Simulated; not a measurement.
# Ge4Tl10Si2, a composed functional: a self-consistent calculation at fixed positions

Program: an electronic-structure code (development build), plane waves with its own PAW datasets. The cell is a known structure type with other elements put in, then strained and with its atoms displaced. It was generated, and needn't be a real material.

## Input

Lengths are in Å, energies in eV and positions fractional. Keys for the starting density, mixing and convergence are left out.

```yaml
crystal:
  lattice:
    - [-0.091608, 0.024755, 5.62416]
    - [5.738758, -5.598332, 2.692715]
    - [5.824418, 5.592384, -2.880657]
  atoms:
    - { symbol: Ge, position: [0.680447, 0.510711, 0.819675] }
    - { symbol: Ge, position: [0.166355, 0.196429, 0.495716] }
    - { symbol: Ge, position: [0.33515, 0.499172, 0.143578] }
    - { symbol: Ge, position: [0.826292, 0.820444, 0.495556] }
    - { symbol: Tl, position: [0.238325, 0.870016, 0.318105] }
    - { symbol: Tl, position: [0.0947, 0.710377, 0.877589] }
    - { symbol: Tl, position: [0.780307, 0.141409, 0.717219] }
    - { symbol: Tl, position: [0.926711, 0.281146, 0.148663] }
    - { symbol: Tl, position: [0.291049, 0.299301, 0.848872] }
    - { symbol: Tl, position: [0.447451, 0.855606, 0.720606] }
    - { symbol: Tl, position: [0.692541, 0.72869, 0.131578] }
    - { symbol: Tl, position: [0.588904, 0.145654, 0.295551] }
    - { symbol: Tl, position: [0.76049, 0.491769, 0.484175] }
    - { symbol: Tl, position: [0.255767, 0.500839, 0.4857] }
    - { symbol: Si, position: [0.278833, 0.003621, 0.988379] }
    - { symbol: Si, position: [0.753785, 0.011006, 0.023554] }
kpoints:
  mp_grid: { grid: [4, 3, 3], shift: [0.0, 0.5, 0.5] }
magnetization:
  spin_polarized: false
scf:
  occupations: { method: cold, width: 0.0162 }
  lower_state_search: "off"
hamiltonian:
  pseudopotentials: { kind: paw }
  xc: { exchange: b88, correlation: lyp }
basis:
  ecutwfc: 420
```

## Result

- Free energy: -133210.0926 eV per cell, -8325.6308 eV per atom (its zero depends on the PAW datasets)
- Energy extrapolated to zero smearing: -133210.0924 eV per cell
- Valence electrons: 194
- k-points at the start of the run: 19
- Spin: not polarised

Electrons near each atom are the smooth valence density's integral over a sphere (radii in Å: Ge 1.40, Tl 1.40, Si 1.40). The spheres may overlap, only waves up to 11 Å⁻¹ are summed, and the values aren't ionic charges.

| Atom | Electrons |
|---|---|
| Ge 1 | 12.73 |
| Ge 2 | 12.82 |
| Ge 3 | 12.76 |
| Ge 4 | 12.72 |
| Tl 5 | 11.33 |
| Tl 6 | 11.39 |
| Tl 7 | 11.35 |
| Tl 8 | 11.37 |
| Tl 9 | 11.36 |
| Tl 10 | 11.35 |
| Tl 11 | 11.40 |
| Tl 12 | 11.39 |
| Tl 13 | 11.45 |
| Tl 14 | 11.45 |
| Si 15 | 3.23 |
| Si 16 | 3.25 |

Long-wave Fourier components of the smooth valence density, as its integral over the cell times exp(-iG·r), in electrons:

| h k l | d, Å | Re | Im |
|---|---|---|---|
| 0 1 0 | 8.052 | -13.5 | -0.86 |
| 0 0 1 | 8.046 | -11.8 | -0.87 |
| 0 1 1 | 5.779 | -10.5 | 1.30 |
| 0 1 -1 | 5.608 | -7.33 | 4.30 |
| 1 0 -1 | 5.122 | -1.91 | -0.35 |
| 1 0 0 | 5.044 | -3.93 | 1.28 |
| 1 1 -1 | 5.008 | 4.01 | 4.12 |
| 1 1 0 | 4.992 | -3.53 | -1.05 |
| 0 2 0 | 4.026 | -10.6 | 2.91 |
| 0 0 2 | 4.023 | -1.82 | 6.70 |
| 1 -1 -1 | 3.857 | -12.6 | 1.88 |
| 1 0 -2 | 3.839 | 10.8 | -8.56 |
| 1 -1 0 | 3.798 | 10.1 | 6.89 |
| 1 1 -2 | 3.766 | -14.6 | 5.58 |

This state isn't known to be the ground state.
